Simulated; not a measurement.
# Ce4Si4Os4, PBE: a self-consistent calculation at fixed positions

Program: an electronic-structure code (development build), plane waves with its own PAW datasets. The cell is strained, with displaced atoms. It was generated, and needn't be a real material.

## Input

Lengths are in Å, energies in eV and positions fractional. Keys for the starting density, mixing and convergence are left out.

```yaml
crystal:
  lattice:
    - [4.293577, 0.234666, -6.948482]
    - [0.085488, 4.065367, -0.089361]
    - [4.190812, -0.063691, 6.886923]
  atoms:
    - { symbol: Ce, position: [0.32303, 0.204803, 0.994737] }
    - { symbol: Ce, position: [0.786165, 0.282324, 0.465118] }
    - { symbol: Ce, position: [0.220884, 0.732544, 0.516064] }
    - { symbol: Ce, position: [0.66793, 0.702821, 0.023113] }
    - { symbol: Si, position: [0.998206, 0.255405, 0.158363] }
    - { symbol: Si, position: [0.542234, 0.242431, 0.744761] }
    - { symbol: Si, position: [0.461601, 0.733844, 0.292712] }
    - { symbol: Si, position: [0.970603, 0.725903, 0.794489] }
    - { symbol: Os, position: [0.37744, 0.216836, 0.382818] }
    - { symbol: Os, position: [0.904322, 0.197083, 0.895072] }
    - { symbol: Os, position: [0.104974, 0.691044, 0.081384] }
    - { symbol: Os, position: [0.632832, 0.721758, 0.652137] }
kpoints:
  mp_grid: { grid: [3, 5, 3], shift: [0.5, 0.5, 0.5] }
magnetization:
  spin_polarized: false
scf:
  occupations: { method: fermi_dirac }
  lower_state_search: "off"
hamiltonian:
  pseudopotentials: { kind: paw }
  xc: pbe
basis:
  ecutwfc: 420
```

## Result

- Free energy: -74385.3104 eV per cell, -6198.7759 eV per atom (its zero depends on the PAW datasets)
- Energy extrapolated to zero smearing: -74384.9341 eV per cell
- Valence electrons: 128
- k-points at the start of the run: 23
- Spin: not polarised

Electrons near each atom are the smooth valence density's integral over a sphere (radii in Å: Ce 1.40, Si 1.40, Os 1.40). The spheres may overlap, only waves up to 11 Å⁻¹ are summed, and the values aren't ionic charges.

| Atom | Electrons |
|---|---|
| Ce 1 | 9.50 |
| Ce 2 | 9.39 |
| Ce 3 | 9.43 |
| Ce 4 | 9.50 |
| Si 5 | 5.00 |
| Si 6 | 3.89 |
| Si 7 | 3.98 |
| Si 8 | 4.69 |
| Os 9 | 15.13 |
| Os 10 | 15.72 |
| Os 11 | 15.52 |
| Os 12 | 15.15 |

Long-wave Fourier components of the smooth valence density, as its integral over the cell times exp(-iG·r), in electrons:

| h k l | d, Å | Re | Im |
|---|---|---|---|
| 1 0 0 | 7.271 | -1.92 | 0.34 |
| 0 0 1 | 7.185 | 6.92 | 2.11 |
| 1 0 -1 | 6.912 | 45.0 | -0.96 |
| 1 0 1 | 4.239 | 1.24 | 1.22 |
| 2 0 -1 | 4.072 | 5.90 | -5.31 |
| 0 1 0 | 4.060 | -2.87 | -0.07 |
| 1 0 -2 | 4.026 | 4.70 | -7.13 |
| 2 0 0 | 3.635 | -5.66 | 0.39 |
| 1 1 0 | 3.635 | -2.32 | -2.76 |
| 0 0 2 | 3.592 | 23.5 | 1.95 |
| 1 1 -1 | 3.569 | -13.7 | -1.80 |
| 0 1 1 | 3.553 | -4.67 | 2.71 |
| 0 1 -1 | 3.517 | 5.65 | -0.28 |
| 1 -1 0 | 3.461 | 0.34 | -1.44 |

This state isn't known to be the ground state.
